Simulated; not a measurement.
# F6TiAg, r2SCAN: a self-consistent calculation at fixed positions

Program: an electronic-structure code (development build), plane waves with its own PAW datasets. The cell matches entry 1509334 of the Crystallography Open Database, at 1.010 times its volume per atom.

## Input

Lengths are in Å, energies in eV and positions fractional. Keys for the starting density, mixing and convergence are left out.

```yaml
crystal:
  lattice:
    - [5.17651437, 0.0, 0.0]
    - [-2.4681139, 4.55138004, 0.0]
    - [-0.12618255, -3.00662187, 4.83284799]
  atoms:
    - { symbol: F, position: [0.5802, 0.4397, 0.7236] }
    - { symbol: F, position: [0.4198, 0.5603, 0.2764] }
    - { symbol: Ti, position: [0.5, 0.0, 0.5] }
    - { symbol: F, position: [0.2685, 0.8775, 0.7277] }
    - { symbol: F, position: [0.7315, 0.1225, 0.2723] }
    - { symbol: F, position: [0.8632, 0.1258, 0.7329] }
    - { symbol: F, position: [0.1368, 0.8742, 0.2671] }
    - { symbol: Ag, position: [0.0, 0.0, 0.0] }
kpoints:
  mp_grid: { grid: [4, 5, 4], shift: [0.0, 0.0, 0.0] }
magnetization:
  spin_polarized: true
scf:
  occupations: { method: tetrahedron }
hamiltonian:
  pseudopotentials: { kind: paw }
  xc: r2scan
basis:
  ecutwfc: 500
```

## Result

- Free energy: -14971.4879 eV per cell, -1871.4360 eV per atom (its zero depends on the PAW datasets)
- Valence electrons: 73
- k-points at the start of the run: 42
- Spin: collinear
- Total spin moment of the cell: about 1.0 μB

Electrons near each atom are the smooth valence density's integral over a sphere (radii in Å: F 0.96, Ti 1.40, Ag 1.40). The spheres may overlap, only waves up to 11 Å⁻¹ are summed, and the values aren't ionic charges. The spin moments are the program's own, from other spheres that don't overlap.

| Atom | Electrons | Spin moment, μB |
|---|---|---|
| F 1 | 6.74 | 0.01 |
| F 2 | 6.74 | 0.01 |
| Ti 3 | 12.16 | 0.01 |
| F 4 | 6.73 | 0.06 |
| F 5 | 6.73 | 0.06 |
| F 6 | 6.73 | 0.09 |
| F 7 | 6.73 | 0.09 |
| Ag 8 | 17.76 | 0.63 |

Long-wave Fourier components of the smooth valence density, as the integral over the cell of the density times exp(-iG·r), in electrons:

| h k l | d, Å | Re | Im |
|---|---|---|---|
| 0 0 1 | 4.833 | 1.20 | 0.00 |
| 0 1 -1 | 4.335 | 1.28 | 0.00 |
| 1 0 0 | 4.335 | 2.04 | 0.00 |
| 1 -1 0 | 4.266 | 3.63 | 0.00 |
| 0 1 0 | 3.865 | 28.5 | 0.00 |
| 1 0 -1 | 3.864 | 26.7 | 0.00 |
| 1 -1 1 | 3.773 | 27.3 | 0.00 |
| 0 1 -2 | 2.828 | 14.3 | 0.00 |
| 1 0 1 | 2.827 | 17.0 | 0.00 |
| 1 -1 -1 | 2.825 | 14.5 | 0.00 |
| 1 1 -1 | 2.648 | 5.59 | 0.00 |
| 1 -2 1 | 2.588 | 3.48 | 0.00 |
| 2 -1 0 | 2.587 | 2.18 | 0.00 |
| 0 1 1 | 2.452 | 8.14 | 0.00 |

This state isn't known to be the ground state.
